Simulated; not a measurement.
# P4K4Pd2, r2SCAN: a self-consistent calculation at fixed positions

Program: an electronic-structure code (development build), plane waves with its own PAW datasets. The cell is strained, with displaced atoms. It was generated, and needn't be a real material.

## Input

Lengths are in Å, energies in eV and positions fractional. Keys for the starting density, mixing and convergence are left out.

```yaml
crystal:
  lattice:
    - [6.376378, -0.001569, 0.024764]
    - [3.189904, -6.972683, -0.111603]
    - [-0.022991, -0.105269, -5.859609]
  atoms:
    - { symbol: P, position: [0.267621, 0.747874, 0.758861] }
    - { symbol: P, position: [0.733645, 0.219275, 0.26457] }
    - { symbol: P, position: [0.06776, 0.203506, 0.269411] }
    - { symbol: P, position: [0.914451, 0.798315, 0.747987] }
    - { symbol: K, position: [0.393627, 0.18112, 0.734763] }
    - { symbol: K, position: [0.560466, 0.845857, 0.267745] }
    - { symbol: Pd, position: [0.000845, 0.026657, 0.993415] }
    - { symbol: Pd, position: [0.01247, 0.984691, 0.509607] }
    - { symbol: K, position: [0.739379, 0.567438, 0.737578] }
    - { symbol: K, position: [0.293518, 0.406474, 0.254688] }
kpoints:
  mp_grid: { grid: [3, 3, 3], shift: [0.0, 0.0, 0.0] }
magnetization:
  spin_polarized: false
scf:
  occupations: { method: fermi_dirac }
  lower_state_search: "off"
hamiltonian:
  pseudopotentials: { kind: paw }
  xc: r2scan
basis:
  ecutwfc: 500
```

## Result

- Free energy: -23180.2723 eV per cell, -2318.0272 eV per atom (its zero depends on the PAW datasets)
- Energy extrapolated to zero smearing: -23180.2687 eV per cell
- Valence electrons: 92
- k-points at the start of the run: 14
- Spin: not polarised

Electrons near each atom are the smooth valence density's integral over a sphere (radii in Å: P 1.39, K 1.40, Pd 1.40). The spheres may overlap, only waves up to 11 Å⁻¹ are summed, and the values aren't ionic charges.

| Atom | Electrons |
|---|---|
| P 1 | 4.77 |
| P 2 | 4.92 |
| P 3 | 5.11 |
| P 4 | 4.97 |
| K 5 | 7.83 |
| K 6 | 7.84 |
| Pd 7 | 17.49 |
| Pd 8 | 17.76 |
| K 9 | 8.03 |
| K 10 | 8.06 |

Long-wave Fourier components of the smooth valence density, as the integral over the cell of the density times exp(-iG·r), in electrons:

| h k l | d, Å | Re | Im |
|---|---|---|---|
| 0 1 0 | 6.968 | 30.2 | -2.87 |
| 0 0 1 | 5.857 | -2.95 | 1.64 |
| 1 1 0 | 5.800 | 20.4 | -2.44 |
| 1 0 0 | 5.797 | 22.8 | -2.52 |
| 0 1 1 | 4.565 | -8.16 | -3.80 |
| 0 1 -1 | 4.407 | 7.15 | -2.56 |
| 1 0 -1 | 4.166 | 4.02 | -2.92 |
| 1 1 1 | 4.137 | 2.24 | -1.44 |
| 1 1 -1 | 4.105 | 0.01 | -2.69 |
| 1 0 1 | 4.075 | -2.19 | 3.96 |
| 1 2 0 | 3.756 | 31.1 | -2.42 |
| 1 -1 0 | 3.753 | 32.5 | -0.71 |
| 0 2 0 | 3.484 | 16.6 | -0.71 |
| 1 -1 -1 | 3.209 | -21.6 | 1.83 |

This state isn't known to be the ground state.
